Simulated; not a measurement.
# Rh2Pb4, PBE: a self-consistent calculation at fixed positions

Program: an electronic-structure code (development build), plane waves with its own PAW datasets. The cell matches entry 1523056 of the Crystallography Open Database, at 0.972 times its volume per atom.

## Input

Lengths are in Å, energies in eV and positions fractional. Keys for the starting density, mixing and convergence are left out.

```yaml
crystal:
  lattice:
    - [-3.294091, 3.294091, 2.898859]
    - [3.294091, -3.294091, 2.898859]
    - [3.294091, 3.294091, -2.898859]
  atoms:
    - { symbol: Rh, position: [0.25, 0.25, 0.0] }
    - { symbol: Rh, position: [0.75, 0.75, 0.0] }
    - { symbol: Pb, position: [0.658, 0.158, 0.816] }
    - { symbol: Pb, position: [0.158, 0.342, 0.5] }
    - { symbol: Pb, position: [0.342, 0.842, 0.184] }
    - { symbol: Pb, position: [0.842, 0.658, 0.5] }
kpoints:
  mp_grid: { grid: [4, 4, 4], shift: [0.5, 0.5, 0.5] }
magnetization:
  spin_polarized: false
scf:
  occupations: { method: fermi_dirac }
  lower_state_search: "off"
hamiltonian:
  pseudopotentials: { kind: paw }
  xc: pbe
basis:
  ecutwfc: 420
```

## Result

- Free energy: -60431.5180 eV per cell, -10071.9197 eV per atom (its zero depends on the PAW datasets)
- Energy extrapolated to zero smearing: -60431.4799 eV per cell
- Valence electrons: 90
- k-points at the start of the run: 11
- Spin: not polarised

Electrons near each atom are the smooth valence density's integral over a sphere (radii in Å: Rh 1.40, Pb 1.40). The spheres may overlap, only waves up to 11 Å⁻¹ are summed, and the values aren't ionic charges.

| Atom | Electrons |
|---|---|
| Rh 1 | 16.28 |
| Rh 2 | 16.28 |
| Pb 3 | 12.12 |
| Pb 4 | 12.12 |
| Pb 5 | 12.12 |
| Pb 6 | 12.12 |

Long-wave Fourier components of the smooth valence density, as its integral over the cell times exp(-iG·r), in electrons:

| h k l | d, Å | Re | Im |
|---|---|---|---|
| 0 0 1 | 4.659 | 15.4 | 0.00 |
| 1 -1 0 | 4.659 | 15.4 | 0.00 |
| 1 -1 1 | 3.294 | 9.96 | 0.00 |
| 1 -1 -1 | 3.294 | 9.96 | 0.00 |
| 1 1 -1 | 2.899 | 7.96 | 0.00 |
| 0 1 1 | 2.627 | 19.7 | 0.00 |
| 0 1 -2 | 2.627 | -19.7 | 0.00 |
| 1 0 1 | 2.627 | -19.7 | 0.00 |
| 1 0 -2 | 2.627 | 19.7 | 0.00 |
| 1 -2 1 | 2.627 | 19.7 | 0.00 |
| 2 -1 0 | 2.627 | 19.7 | 0.00 |
| 1 -2 0 | 2.627 | -19.7 | 0.00 |
| 2 -1 -1 | 2.627 | -19.7 | 0.00 |
| 1 1 0 | 2.461 | -24.8 | 0.00 |

This state isn't known to be the ground state.
